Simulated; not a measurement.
# N4Mo3, PBE: a self-consistent calculation at fixed positions

Program: an electronic-structure code (development build), plane waves with its own PAW datasets. The cell is a known structure type with other elements put in, at an estimated volume. It was generated, and needn't be a real material.

## Input

Lengths are in Å, energies in eV and positions fractional. Keys for the starting density, mixing and convergence are left out.

```yaml
crystal:
  lattice:
    - [4.09735, 0.0, 0.0]
    - [0.0, 4.09735, 0.0]
    - [0.0, 0.0, 4.09735]
  atoms:
    - { symbol: "N", position: [0.5, 0.5, 0.5] }
    - { symbol: "N", position: [0.5, 0.0, 0.0] }
    - { symbol: "N", position: [0.0, 0.5, 0.0] }
    - { symbol: "N", position: [0.0, 0.0, 0.5] }
    - { symbol: Mo, position: [0.5, 0.5, 0.0] }
    - { symbol: Mo, position: [0.0, 0.5, 0.5] }
    - { symbol: Mo, position: [0.5, 0.0, 0.5] }
kpoints:
  mp_grid: { grid: [5, 5, 5], shift: [0.5, 0.5, 0.5] }
magnetization:
  spin_polarized: false
scf:
  occupations: { method: fermi_dirac }
  lower_state_search: "off"
hamiltonian:
  pseudopotentials: { kind: paw }
  xc: pbe
basis:
  ecutwfc: 420
```

## Result

- Free energy: -16404.6109 eV per cell, -2343.5158 eV per atom (its zero depends on the PAW datasets)
- Energy extrapolated to zero smearing: -16404.5338 eV per cell
- Valence electrons: 62
- k-points at the start of the run: 10
- Spin: not polarised

Electrons near each atom are the smooth valence density's integral over a sphere (radii in Å: N 1.02, Mo 1.40). The spheres may overlap, only waves up to 11 Å⁻¹ are summed, and the values aren't ionic charges.

| Atom | Electrons |
|---|---|
| N 1 | 5.39 |
| N 2 | 5.07 |
| N 3 | 5.07 |
| N 4 | 5.07 |
| Mo 5 | 13.55 |
| Mo 6 | 13.55 |
| Mo 7 | 13.55 |

Long-wave Fourier components of the smooth valence density, as its integral over the cell times exp(-iG·r), in electrons:

| h k l | d, Å | Re | Im |
|---|---|---|---|
| 0 0 1 | 4.097 | -9.72 | 0.00 |
| 0 1 0 | 4.097 | -9.72 | 0.00 |
| 1 0 0 | 4.097 | -9.72 | 0.00 |
| 0 1 1 | 2.897 | -7.37 | 0.00 |
| 0 1 -1 | 2.897 | -7.37 | 0.00 |
| 1 0 1 | 2.897 | -7.37 | 0.00 |
| 1 0 -1 | 2.897 | -7.37 | 0.00 |
| 1 1 0 | 2.897 | -7.37 | 0.00 |
| 1 -1 0 | 2.897 | -7.37 | 0.00 |
| 1 1 1 | 2.366 | 6.51 | 0.00 |
| 1 1 -1 | 2.366 | 6.51 | 0.00 |
| 1 -1 1 | 2.366 | 6.51 | 0.00 |
| 1 -1 -1 | 2.366 | 6.51 | 0.00 |
| 0 0 2 | 2.049 | 22.3 | 0.00 |

This state isn't known to be the ground state.
